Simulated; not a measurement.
# GdInAu2, a composed functional: a self-consistent calculation at fixed positions

Program: an electronic-structure code (development build), plane waves with its own PAW datasets. The cell is a known structure type with other elements put in, then strained and with its atoms displaced. It was generated, and needn't be a real material.

## Input

Lengths are in Å, energies in eV and positions fractional. Keys for the starting density, mixing and convergence are left out.

```yaml
crystal:
  lattice:
    - [0.007438, 3.525944, 3.477633]
    - [3.521308, -0.017966, 3.503037]
    - [3.53834, 3.56838, -0.034998]
  atoms:
    - { symbol: Gd, position: [0.457742, 0.55853, 0.524915], spin: 7.0 }
    - { symbol: In, position: [0.970033, 0.026312, 0.970712], spin: 0.0 }
    - { symbol: Au, position: [0.269057, 0.249193, 0.247169], spin: 0.0 }
    - { symbol: Au, position: [0.706445, 0.760429, 0.763627], spin: 0.0 }
kpoints:
  mp_grid: { grid: [3, 3, 3], shift: [0, 0, 0] }
magnetization:
  spin_polarized: true
scf:
  occupations: { method: fermi_dirac }
hamiltonian:
  pseudopotentials: { kind: paw }
  xc: { preset: r2scan0, exx: 0.104 }
basis:
  ecutwfc: 500
```

## Result

The hybrid ran on the mesh above. Its free energy and density were then corrected to a 5×5×5 mesh, by adding the change that an r2SCAN run showed between the two meshes.

- Free energy: -41284.2388 eV per cell, -10321.0597 eV per atom (its zero depends on the PAW datasets)
- Valence electrons: 69
- k-points at the start of the run: 14
- Spin: collinear
- Total spin moment of the cell: about 7.1 μB

Electrons near each atom are the smooth valence density's integral over a sphere (radii in Å: Gd 1.40, In 1.40, Au 1.40). The spheres may overlap, only waves up to 11 Å⁻¹ are summed, and the values aren't ionic charges. The spin moments are the program's own, from other spheres that don't overlap.

| Atom | Electrons | Spin moment, μB |
|---|---|---|
| Gd 1 | 15.70 | 7.10 |
| In 2 | 11.44 | 0.00 |
| Au 3 | 17.93 | 0.00 |
| Au 4 | 17.93 | 0.00 |

Long-wave Fourier components of the smooth valence density, as its integral over the cell times exp(-iG·r), in electrons:

| h k l | d, Å | Re | Im |
|---|---|---|---|
| 0 0 1 | 4.112 | -1.95 | 3.71 |
| 0 1 0 | 4.086 | -1.67 | 3.07 |
| 1 1 1 | 4.058 | -0.02 | 5.27 |
| 1 0 0 | 4.047 | -8.77 | -2.05 |
| 1 0 1 | 3.556 | -6.74 | 3.29 |
| 0 1 1 | 3.526 | -7.80 | -4.07 |
| 1 1 0 | 3.507 | -6.04 | -2.24 |
| 0 1 -1 | 2.519 | 34.1 | -3.90 |
| 1 1 2 | 2.512 | 33.3 | -1.47 |
| 1 -1 0 | 2.495 | 31.6 | 9.24 |
| 1 0 -1 | 2.490 | 32.7 | 5.60 |
| 1 2 1 | 2.483 | 32.4 | -5.04 |
| 2 1 1 | 2.476 | 32.5 | 4.09 |
| 1 0 2 | 2.155 | -1.24 | 3.13 |

This state isn't known to be the ground state.
